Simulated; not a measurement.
# Sm2B4, PBE: a self-consistent calculation at fixed positions

Program: an electronic-structure code (development build), plane waves with its own PAW datasets. The cell is strained, with displaced atoms. It was generated, and needn't be a real material.

## Input

Lengths are in Å, energies in eV and positions fractional. Keys for the starting density, mixing and convergence are left out.

```yaml
crystal:
  lattice:
    - [5.159732, 2.83761, -0.141234]
    - [-1.724231, 2.845093, -0.033654]
    - [-0.065312, -0.084892, 4.002231]
  atoms:
    - { symbol: Sm, position: [0.037038, 0.92877, 0.957336] }
    - { symbol: Sm, position: [0.500538, 0.485695, 0.969741] }
    - { symbol: B, position: [0.169784, 0.506263, 0.513741] }
    - { symbol: B, position: [0.653396, 0.001277, 0.491354] }
    - { symbol: B, position: [0.329767, 0.980077, 0.497504] }
    - { symbol: B, position: [0.81071, 0.521145, 0.545732] }
kpoints:
  mp_grid: { grid: [3, 5, 5], shift: [0.5, 0.0, 0.5] }
magnetization:
  spin_polarized: false
scf:
  occupations: { method: fermi_dirac }
  lower_state_search: "off"
hamiltonian:
  pseudopotentials: { kind: paw }
  xc: pbe
basis:
  ecutwfc: 420
```

## Result

- Free energy: -17105.6175 eV per cell, -2850.9363 eV per atom (its zero depends on the PAW datasets)
- Energy extrapolated to zero smearing: -17105.0109 eV per cell
- Valence electrons: 44
- k-points at the start of the run: 38
- Spin: not polarised

Electrons near each atom are the smooth valence density's integral over a sphere (radii in Å: Sm 1.40, B 1.15). The spheres may overlap, only waves up to 11 Å⁻¹ are summed, and the values aren't ionic charges.

| Atom | Electrons |
|---|---|
| Sm 1 | 13.97 |
| Sm 2 | 13.93 |
| B 3 | 2.88 |
| B 4 | 2.84 |
| B 5 | 2.95 |
| B 6 | 2.81 |

Long-wave Fourier components of the smooth valence density, as its integral over the cell times exp(-iG·r), in electrons:

| h k l | d, Å | Re | Im |
|---|---|---|---|
| 1 0 0 | 5.878 | -0.85 | -3.05 |
| 0 0 1 | 3.998 | 13.6 | 5.68 |
| 1 0 -1 | 3.384 | -0.41 | -3.06 |
| 0 1 0 | 3.323 | -0.89 | 3.78 |
| 1 0 1 | 3.232 | 0.26 | -1.01 |
| 1 -1 0 | 2.947 | 12.4 | -6.32 |
| 2 0 0 | 2.939 | 13.1 | -4.23 |
| 1 1 0 | 2.841 | 13.7 | 2.36 |
| 0 1 -1 | 2.584 | -0.09 | 2.22 |
| 0 1 1 | 2.529 | -1.60 | 1.89 |
| 2 0 -1 | 2.426 | 13.7 | -5.33 |
| 1 -1 -1 | 2.378 | 11.6 | -6.98 |
| 1 -1 1 | 2.366 | 14.3 | -2.00 |
| 1 1 -1 | 2.364 | 14.4 | -0.80 |

This state isn't known to be the ground state.
